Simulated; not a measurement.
# Cl6K2Pd, r2SCAN: a self-consistent calculation at fixed positions

Program: an electronic-structure code (development build), plane waves with its own PAW datasets. The cell matches entry 2107185 of the Crystallography Open Database, at 1.016 times its volume per atom.

## Input

Lengths are in Å, energies in eV and positions fractional. Keys for the starting density, mixing and convergence are left out.

```yaml
crystal:
  lattice:
    - [0.0, 4.84440345, 4.84440345]
    - [4.84440345, 0.0, 4.84440345]
    - [4.84440345, 4.84440345, 0.0]
  atoms:
    - { symbol: Cl, position: [0.76037, 0.23963, 0.23963] }
    - { symbol: Cl, position: [0.23963, 0.76037, 0.23963] }
    - { symbol: Cl, position: [0.23963, 0.76037, 0.76037] }
    - { symbol: Cl, position: [0.76037, 0.23963, 0.76037] }
    - { symbol: Cl, position: [0.23963, 0.23963, 0.76037] }
    - { symbol: Cl, position: [0.76037, 0.76037, 0.23963] }
    - { symbol: K, position: [0.25, 0.25, 0.25] }
    - { symbol: K, position: [0.75, 0.75, 0.75] }
    - { symbol: Pd, position: [0.0, 0.0, 0.0] }
kpoints:
  mp_grid: { grid: [3, 3, 3], shift: [0.0, 0.0, 0.0] }
magnetization:
  spin_polarized: false
scf:
  occupations: { method: fermi_dirac }
  lower_state_search: "off"
hamiltonian:
  pseudopotentials: { kind: paw }
  xc: r2scan
basis:
  ecutwfc: 500
```

## Result

- Free energy: -16584.3899 eV per cell, -1842.7100 eV per atom (its zero depends on the PAW datasets)
- Energy extrapolated to zero smearing: -16584.3896 eV per cell
- Valence electrons: 78
- k-points at the start of the run: 4
- Spin: not polarised

Electrons near each atom are the smooth valence density's integral over a sphere (radii in Å: Cl 1.28, K 1.40, Pd 1.40). The spheres may overlap, only waves up to 11 Å⁻¹ are summed, and the values aren't ionic charges.

| Atom | Electrons |
|---|---|
| Cl 1 | 6.21 |
| Cl 2 | 6.21 |
| Cl 3 | 6.21 |
| Cl 4 | 6.21 |
| Cl 5 | 6.21 |
| Cl 6 | 6.21 |
| K 7 | 7.80 |
| K 8 | 7.80 |
| Pd 9 | 17.51 |

Long-wave Fourier components of the smooth valence density, as its integral over the cell times exp(-iG·r), in electrons:

| h k l | d, Å | Re | Im |
|---|---|---|---|
| 0 0 1 | 5.594 | 17.8 | 0.00 |
| 0 1 0 | 5.594 | 17.8 | 0.00 |
| 1 0 0 | 5.594 | 17.8 | 0.00 |
| 1 1 1 | 5.594 | 17.8 | 0.00 |
| 0 1 1 | 4.844 | 11.9 | 0.00 |
| 1 0 1 | 4.844 | 11.9 | 0.00 |
| 1 1 0 | 4.844 | 11.9 | 0.00 |
| 0 1 -1 | 3.425 | 15.5 | 0.00 |
| 1 0 -1 | 3.425 | 15.5 | 0.00 |
| 1 1 2 | 3.425 | 15.5 | 0.00 |
| 1 2 1 | 3.425 | 15.5 | 0.00 |
| 1 -1 0 | 3.425 | 15.5 | 0.00 |
| 2 1 1 | 3.425 | 15.5 | 0.00 |
| 0 1 2 | 2.921 | 10.8 | 0.00 |

This state isn't known to be the ground state.
